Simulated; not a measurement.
# HgAg2I3, B3LYP: a self-consistent calculation at fixed positions

Program: an electronic-structure code (development build), plane waves with its own PAW datasets. The cell is a crystal's, with a point defect. It was generated, and needn't be a real material.

## Input

Lengths are in Å, energies in eV and positions fractional. Keys for the starting density, mixing and convergence are left out.

```yaml
crystal:
  lattice:
    - [0.129796, 6.351401, -0.017351]
    - [6.470047, 0.129796, -0.001613]
    - [3.301534, 3.257948, -6.3652]
  atoms:
    - { symbol: Hg, position: [0.007394, 0.01436, 0.997827] }
    - { symbol: Ag, position: [0.495591, 0.498022, 0.009105] }
    - { symbol: I, position: [0.359732, 0.394635, 0.737378] }
    - { symbol: I, position: [0.614653, 0.119938, 0.247515] }
    - { symbol: I, position: [0.127286, 0.649158, 0.252011] }
    - { symbol: Ag, position: [0.753078, 0.235536, 0.504328] }
kpoints:
  mp_grid: { grid: [2, 2, 2], shift: [0, 0, 0] }
magnetization:
  spin_polarized: false
scf:
  occupations: { method: gaussian, width: 0.0156 }
hamiltonian:
  pseudopotentials: { kind: paw }
  xc: b3lyp
total_charge: 1
basis:
  ecutwfc: 420
```

## Result

The hybrid ran on the mesh above. Its free energy and density were then corrected to a 3×3×3 mesh, by adding the change that a BLYP run showed between the two meshes.

- Free energy: -51627.2786 eV per cell, -8604.5464 eV per atom (its zero depends on the PAW datasets)
- Valence electrons: 108
- k-points at the start of the run: 8
- Spin: not polarised

Electrons near each atom are the smooth valence density's integral over a sphere (radii in Å: Hg 1.40, Ag 1.40, I 1.40). The spheres may overlap, only waves up to 11 Å⁻¹ are summed, and the values aren't ionic charges.

| Atom | Electrons |
|---|---|
| Hg 1 | 18.50 |
| Ag 2 | 17.92 |
| I 3 | 15.05 |
| I 4 | 15.08 |
| I 5 | 15.06 |
| Ag 6 | 17.84 |

Long-wave Fourier components of the smooth valence density, as its integral over the cell times exp(-iG·r), in electrons:

| h k l | d, Å | Re | Im |
|---|---|---|---|
| 0 0 1 | 6.356 | 16.5 | -15.3 |
| 0 1 1 | 5.764 | 11.2 | 3.07 |
| 0 1 0 | 5.763 | -7.59 | -25.6 |
| 1 0 1 | 5.691 | 10.5 | -24.0 |
| 1 0 0 | 5.667 | -9.21 | 3.38 |
| 1 1 1 | 4.624 | 28.9 | -4.53 |
| 1 -1 0 | 4.441 | 2.40 | 3.14 |
| 1 1 2 | 3.747 | 44.2 | -37.7 |
| 1 1 0 | 3.732 | 44.3 | 35.0 |
| 1 -1 1 | 3.646 | 37.2 | 32.7 |
| 1 -1 -1 | 3.634 | 46.1 | -34.4 |
| 0 1 2 | 3.545 | 6.36 | -6.85 |
| 0 1 -1 | 3.543 | -9.28 | 22.3 |
| 1 0 2 | 3.533 | 7.93 | 25.9 |

This state isn't known to be the ground state.
